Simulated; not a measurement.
# Bi2Mg2Ba, BLYP: a self-consistent calculation at fixed positions

Program: an electronic-structure code (development build), plane waves with its own PAW datasets. The cell is strained, with displaced atoms. It was generated, and needn't be a real material.

## Input

Lengths are in Å, energies in eV and positions fractional. Keys for the starting density, mixing and convergence are left out.

```yaml
crystal:
  lattice:
    - [2.473507, 4.212495, -0.030541]
    - [-2.456994, 4.202961, -0.028524]
    - [-0.003413, -0.057677, 8.283496]
  atoms:
    - { symbol: Bi, position: [0.278488, 0.359416, 0.254888] }
    - { symbol: Bi, position: [0.679708, 0.659634, 0.721508] }
    - { symbol: Mg, position: [0.281682, 0.381456, 0.635649] }
    - { symbol: Mg, position: [0.674328, 0.645803, 0.375754] }
    - { symbol: Ba, position: [0.041087, 0.959388, 6.5e-05] }
kpoints:
  mp_grid: { grid: [4, 4, 2], shift: [0.5, 0.5, 0.5] }
magnetization:
  spin_polarized: false
scf:
  occupations: { method: fermi_dirac }
  lower_state_search: "off"
hamiltonian:
  pseudopotentials: { kind: paw }
  xc: blyp
basis:
  ecutwfc: 420
```

## Result

- Free energy: -34675.7469 eV per cell, -6935.1494 eV per atom (its zero depends on the PAW datasets)
- Energy extrapolated to zero smearing: -34675.7466 eV per cell
- Valence electrons: 60
- k-points at the start of the run: 16
- Spin: not polarised

Electrons near each atom are the smooth valence density's integral over a sphere (radii in Å: Bi 1.40, Mg 1.40, Ba 1.40). The spheres may overlap, only waves up to 11 Å⁻¹ are summed, and the values aren't ionic charges.

| Atom | Electrons |
|---|---|
| Bi 1 | 13.07 |
| Bi 2 | 13.10 |
| Mg 3 | 8.88 |
| Mg 4 | 8.87 |
| Ba 5 | 7.37 |

Long-wave Fourier components of the smooth valence density, as the integral over the cell of the density times exp(-iG·r), in electrons:

| h k l | d, Å | Re | Im |
|---|---|---|---|
| 0 0 1 | 8.283 | -7.28 | 0.21 |
| 1 0 0 | 4.261 | -6.46 | -3.02 |
| 0 1 0 | 4.247 | -18.1 | 3.08 |
| 1 1 0 | 4.207 | -14.8 | -1.33 |
| 0 0 2 | 4.141 | -16.1 | -2.99 |
| 1 0 -1 | 3.801 | 17.2 | -1.38 |
| 0 1 -1 | 3.789 | 20.5 | -1.02 |
| 1 0 1 | 3.777 | 0.99 | -3.51 |
| 1 1 -1 | 3.772 | 5.10 | 1.35 |
| 0 1 1 | 3.769 | 5.35 | -0.87 |
| 1 1 1 | 3.730 | 16.6 | 2.36 |
| 1 0 -2 | 2.982 | 18.2 | 1.94 |
| 0 1 -2 | 2.974 | 20.5 | -0.67 |
| 1 1 -2 | 2.972 | 3.13 | -2.40 |

This state isn't known to be the ground state.
